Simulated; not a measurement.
# Cl2O2Am2, PBE +U: a self-consistent calculation at fixed positions

Program: an electronic-structure code (development build), plane waves with its own PAW datasets. The cell matches entry 4124687 of the Crystallography Open Database, at 1.045 times its volume per atom.

## Input

Lengths are in Å, energies in eV and positions fractional. Keys for the starting density, mixing and convergence are left out.

```yaml
crystal:
  lattice:
    - [4.05926854, 0.0, 0.0]
    - [0.0, 4.05926854, 0.0]
    - [0.0, 0.0, 6.88046017]
  atoms:
    - { symbol: Cl, position: [0.0, 0.5, 0.635] }
    - { symbol: Cl, position: [0.5, 0.0, 0.365] }
    - { symbol: O, position: [0.0, 0.0, 0.0] }
    - { symbol: O, position: [0.5, 0.5, 0.0] }
    - { symbol: Am, position: [0.0, 0.5, 0.18], spin: -3.0 }
    - { symbol: Am, position: [0.5, 0.0, 0.82], spin: 3.0 }
kpoints:
  mp_grid: { grid: [5, 5, 3], shift: [0.5, 0.5, 0.5] }
magnetization:
  spin_polarized: true
scf:
  occupations: { method: fermi_dirac }
  lower_state_search: "off"
hamiltonian:
  pseudopotentials: { kind: paw }
  xc: pbe
  hubbard:
    projectors: all-electron-ortho-atomic
    sites: [{ species: Am, l: f, u: 7.68, j: 0.53 }]
basis:
  ecutwfc: 420
```

## Result

- Free energy: -34532.9827 eV per cell, -5755.4971 eV per atom (its zero depends on the PAW datasets)
- Valence electrons: 60
- Spin: collinear
- Total spin moment of the cell: about 0.0 μB

Electrons near each atom are the smooth valence density's integral over a sphere (radii in Å: Cl 1.28, O 0.95, Am 1.40). The spheres may overlap, only waves up to 11 Å⁻¹ are summed, and the values aren't ionic charges. The spin moments are the program's own, from other spheres that don't overlap.

| Atom | Electrons | Spin moment, μB |
|---|---|---|
| Cl 1 | 6.25 | 0.00 |
| Cl 2 | 6.25 | 0.00 |
| O 3 | 5.72 | 0.00 |
| O 4 | 5.72 | 0.00 |
| Am 5 | 14.22 | -5.47 |
| Am 6 | 14.22 | 5.47 |

Long-wave Fourier components of the smooth valence density, as the integral over the cell of the density times exp(-iG·r), in electrons:

| h k l | d, Å | Re | Im |
|---|---|---|---|
| 0 0 1 | 6.880 | 15.7 | 0.00 |
| 0 1 1 | 3.496 | 0.00 | 11.6 |
| 0 1 -1 | 3.496 | 0.00 | -11.6 |
| 1 0 1 | 3.496 | 0.00 | -11.6 |
| 1 0 -1 | 3.496 | 0.00 | 11.6 |
| 0 0 2 | 3.440 | -3.66 | 0.00 |
| 1 1 0 | 2.870 | -14.1 | 0.00 |
| 1 -1 0 | 2.870 | -14.1 | 0.00 |
| 1 1 1 | 2.649 | 5.89 | 0.00 |
| 1 1 -1 | 2.649 | 5.89 | 0.00 |
| 1 -1 1 | 2.649 | 5.89 | 0.00 |
| 1 -1 -1 | 2.649 | 5.89 | 0.00 |
| 0 1 2 | 2.624 | 0.00 | 16.9 |
| 0 1 -2 | 2.624 | 0.00 | -16.9 |

This state isn't known to be the ground state. An open f shell has many self-consistent states, and a run often ends in a higher one.
